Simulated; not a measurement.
# I6Sb, a composed functional: a self-consistent calculation at fixed positions

Program: an electronic-structure code (development build), plane waves with its own PAW datasets. The system is an isolated atom, molecule or cluster in a periodic box.

## Input

Lengths are in Å, energies in eV and positions fractional. Keys for the starting density, mixing and convergence are left out.

```yaml
crystal:
  lattice:
    - [14.816377, 0.0, 0.0]
    - [0.0, 14.816377, 0.0]
    - [0.0, 0.0, 14.816377]
  atoms:
    - { symbol: I, position: [0.499973012, 0.654865686, 0.401068002] }
    - { symbol: I, position: [0.634077215, 0.422590529, 0.401068002] }
    - { symbol: I, position: [0.365868809, 0.422590529, 0.401068002] }
    - { symbol: Sb, position: [0.5, 0.5, 0.5] }
    - { symbol: I, position: [0.499973012, 0.344199417, 0.626590406] }
    - { symbol: I, position: [0.365032176, 0.577923664, 0.626590406] }
    - { symbol: I, position: [0.634913848, 0.577923664, 0.626590406] }
kpoints:
  mp_grid: { grid: [1, 1, 1], shift: [0, 0, 0] }
magnetization:
  spin_polarized: false
scf:
  occupations: { method: fermi_dirac, width: 0.0121 }
hamiltonian:
  pseudopotentials: { kind: paw }
  xc: { exchange: pbe, correlation: pbe, exx: { coeff: 0.356 } }
total_charge: 1
basis:
  ecutwfc: 420
```

## Result

- Free energy: -51590.6360 eV per cell, -7370.0909 eV per atom (its zero depends on the PAW datasets)
- Valence electrons: 116
- k-points at the start of the run: 1
- Spin: not polarised

Electrons near each atom are the smooth valence density's integral over a sphere (radii in Å: I 1.40, Sb 1.40). The spheres may overlap, only waves up to 11 Å⁻¹ are summed, and the values aren't ionic charges.

| Atom | Electrons |
|---|---|
| I 1 | 15.01 |
| I 2 | 15.01 |
| I 3 | 15.01 |
| Sb 4 | 12.89 |
| I 5 | 14.92 |
| I 6 | 14.92 |
| I 7 | 14.92 |

Long-wave Fourier components of the smooth valence density, as its integral over the cell times exp(-iG·r), in electrons:

| h k l | d, Å | Re | Im |
|---|---|---|---|
| 0 0 1 | 14.816 | -89.1 | 6.51 |
| 0 1 0 | 14.816 | -91.0 | 0.05 |
| 1 0 0 | 14.816 | -91.0 | -0.01 |
| 0 1 1 | 10.477 | 68.4 | -4.68 |
| 0 1 -1 | 10.477 | 72.8 | 4.99 |
| 1 0 1 | 10.477 | 70.6 | -4.83 |
| 1 0 -1 | 10.477 | 70.6 | 4.85 |
| 1 1 0 | 10.477 | 69.8 | 0.08 |
| 1 -1 0 | 10.477 | 69.8 | -0.06 |
| 1 1 1 | 8.554 | -58.9 | 3.73 |
| 1 1 -1 | 8.554 | -50.7 | -3.13 |
| 1 -1 1 | 8.554 | -50.7 | 3.12 |
| 1 -1 -1 | 8.554 | -58.9 | -3.75 |
| 0 0 2 | 7.408 | 27.5 | -2.44 |

This state isn't known to be the ground state.
